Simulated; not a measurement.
# Cd2MgC4O12, r2SCAN: a self-consistent calculation at fixed positions

Program: an electronic-structure code (development build), plane waves with its own PAW datasets. The cell is a crystal's, with a point defect. It was generated, and needn't be a real material.

## Input

Lengths are in Å, energies in eV and positions fractional. Keys for the starting density, mixing and convergence are left out.

```yaml
crystal:
  lattice:
    - [7.168776, 4.061805, -0.248994]
    - [-2.451988, 4.169879, -0.076244]
    - [-0.063073, -2.912421, 5.359654]
  atoms:
    - { symbol: Cd, position: [9.1e-05, 0.99673, 0.001743] }
    - { symbol: Cd, position: [0.499377, 0.504569, 0.003588] }
    - { symbol: Mg, position: [0.749587, 0.246778, 0.496474] }
    - { symbol: C, position: [0.122111, 0.36665, 0.733261] }
    - { symbol: C, position: [0.619485, 0.86306, 0.728397] }
    - { symbol: C, position: [0.376479, 0.133844, 0.270838] }
    - { symbol: C, position: [0.876619, 0.629535, 0.263314] }
    - { symbol: O, position: [0.377152, 0.139495, 0.839446] }
    - { symbol: O, position: [0.884112, 0.649863, 0.84093] }
    - { symbol: O, position: [0.152352, 0.912145, 0.838353] }
    - { symbol: O, position: [0.656436, 0.41807, 0.841673] }
    - { symbol: O, position: [0.383697, 0.699843, 0.839678] }
    - { symbol: O, position: [0.88199, 0.192817, 0.842627] }
    - { symbol: O, position: [0.119585, 0.354651, 0.158736] }
    - { symbol: O, position: [0.621683, 0.854696, 0.159466] }
    - { symbol: O, position: [0.346725, 0.581242, 0.162936] }
    - { symbol: O, position: [0.842033, 0.088283, 0.162744] }
    - { symbol: O, position: [0.117066, 0.808695, 0.164769] }
    - { symbol: O, position: [0.621218, 0.315624, 0.171731] }
kpoints:
  mp_grid: { grid: [3, 4, 4], shift: [0.5, 0.0, 0.5] }
magnetization:
  spin_polarized: false
scf:
  occupations: { method: cold, width: 0.0372 }
  lower_state_search: "off"
hamiltonian:
  pseudopotentials: { kind: paw }
  xc: r2scan
basis:
  ecutwfc: 500
```

## Result

- Free energy: -26209.7138 eV per cell, -1379.4586 eV per atom (its zero depends on the PAW datasets)
- Energy extrapolated to zero smearing: -26209.7148 eV per cell
- Valence electrons: 138
- k-points at the start of the run: 24
- Spin: not polarised

Electrons near each atom are the smooth valence density's integral over a sphere (radii in Å: Cd 1.40, Mg 1.40, C 1.06, O 0.95). The spheres may overlap, only waves up to 11 Å⁻¹ are summed, and the values aren't ionic charges.

| Atom | Electrons |
|---|---|
| Cd 1 | 22.72 |
| Cd 2 | 22.41 |
| Mg 3 | 9.10 |
| C 4 | 2.71 |
| C 5 | 2.73 |
| C 6 | 2.71 |
| C 7 | 2.73 |
| O 8 | 5.57 |
| O 9 | 5.80 |
| O 10 | 5.55 |
| O 11 | 5.61 |
| O 12 | 5.54 |
| O 13 | 5.66 |
| O 14 | 5.61 |
| O 15 | 5.76 |
| O 16 | 5.57 |
| O 17 | 5.62 |
| O 18 | 5.58 |
| O 19 | 5.65 |

Long-wave Fourier components of the smooth valence density, as its integral over the cell times exp(-iG·r), in electrons:

| h k l | d, Å | Re | Im |
|---|---|---|---|
| 1 0 0 | 7.848 | 0.20 | 9.25 |
| 0 0 1 | 5.271 | 58.6 | -1.19 |
| 1 0 -1 | 5.167 | -0.14 | -8.68 |
| 0 1 -1 | 4.449 | 0.61 | 8.26 |
| 0 1 0 | 4.342 | 0.10 | -6.87 |
| 1 -1 0 | 4.063 | 19.2 | 0.14 |
| 1 1 -1 | 4.060 | 19.4 | 0.53 |
| 2 0 0 | 3.924 | 18.7 | -0.05 |
| 1 0 1 | 3.863 | 1.10 | -7.01 |
| 2 0 -1 | 3.743 | 43.3 | 0.17 |
| 1 -1 1 | 3.705 | 43.0 | -0.30 |
| 1 1 0 | 3.581 | 43.0 | -0.53 |
| 2 -1 0 | 3.153 | -0.47 | -8.41 |
| 2 1 -1 | 3.112 | 0.56 | -6.19 |

This state isn't known to be the ground state.
